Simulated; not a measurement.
# Ba2Br6NaNi, PBE: a self-consistent calculation at fixed positions

Program: an electronic-structure code (development build), plane waves with its own PAW datasets. The cell is a known structure type with other elements put in, at an estimated volume. It was generated, and needn't be a real material.

## Input

Lengths are in Å, energies in eV and positions fractional. Keys for the starting density, mixing and convergence are left out.

```yaml
crystal:
  lattice:
    - [0.0, 5.216048, 5.216048]
    - [5.216048, 0.0, 5.216048]
    - [5.216048, 5.216048, 0.0]
  atoms:
    - { symbol: Ba, position: [0.25, 0.25, 0.25] }
    - { symbol: Ba, position: [0.75, 0.75, 0.75] }
    - { symbol: Br, position: [0.7744, 0.2256, 0.2256] }
    - { symbol: Br, position: [0.2256, 0.7744, 0.2256] }
    - { symbol: Br, position: [0.2256, 0.7744, 0.7744] }
    - { symbol: Br, position: [0.7744, 0.2256, 0.7744] }
    - { symbol: Br, position: [0.2256, 0.2256, 0.7744] }
    - { symbol: Br, position: [0.7744, 0.7744, 0.2256] }
    - { symbol: Na, position: [0.5, 0.5, 0.5] }
    - { symbol: Ni, position: [0.0, 0.0, 0.0] }
kpoints:
  mp_grid: { grid: [3, 3, 3], shift: [0.0, 0.0, 0.0] }
magnetization:
  spin_polarized: false
scf:
  occupations: { method: gaussian, width: 0.0117 }
  lower_state_search: "off"
hamiltonian:
  pseudopotentials: { kind: paw }
  xc: pbe
basis:
  ecutwfc: 420
```

## Result

- Free energy: -35937.5664 eV per cell, -3593.7566 eV per atom (its zero depends on the PAW datasets)
- Energy extrapolated to zero smearing: -35937.5642 eV per cell
- Valence electrons: 89
- k-points at the start of the run: 4
- Spin: not polarised

Electrons near each atom are the smooth valence density's integral over a sphere (radii in Å: Ba 1.40, Br 1.40, Na 1.40, Ni 1.38). The spheres may overlap, only waves up to 11 Å⁻¹ are summed, and the values aren't ionic charges.

| Atom | Electrons |
|---|---|
| Ba 1 | 7.23 |
| Ba 2 | 7.23 |
| Br 3 | 6.19 |
| Br 4 | 6.19 |
| Br 5 | 6.19 |
| Br 6 | 6.19 |
| Br 7 | 6.19 |
| Br 8 | 6.19 |
| Na 9 | 8.34 |
| Ni 10 | 18.11 |

Long-wave Fourier components of the smooth valence density, as its integral over the cell times exp(-iG·r), in electrons:

| h k l | d, Å | Re | Im |
|---|---|---|---|
| 0 0 1 | 6.023 | 13.7 | 0.00 |
| 0 1 0 | 6.023 | 13.7 | 0.00 |
| 1 0 0 | 6.023 | 13.7 | 0.00 |
| 1 1 1 | 6.023 | 13.7 | 0.00 |
| 0 1 1 | 5.216 | 22.3 | 0.00 |
| 1 0 1 | 5.216 | 22.3 | 0.00 |
| 1 1 0 | 5.216 | 22.3 | 0.00 |
| 1 2 1 | 3.688 | 24.0 | 0.00 |
| 2 1 1 | 3.688 | 24.0 | 0.00 |
| 0 1 -1 | 3.688 | 24.0 | 0.00 |
| 1 0 -1 | 3.688 | 24.0 | 0.00 |
| 1 1 2 | 3.688 | 24.0 | 0.00 |
| 1 -1 0 | 3.688 | 24.0 | 0.00 |
| 0 1 2 | 3.145 | 6.33 | 0.00 |

This state isn't known to be the ground state.
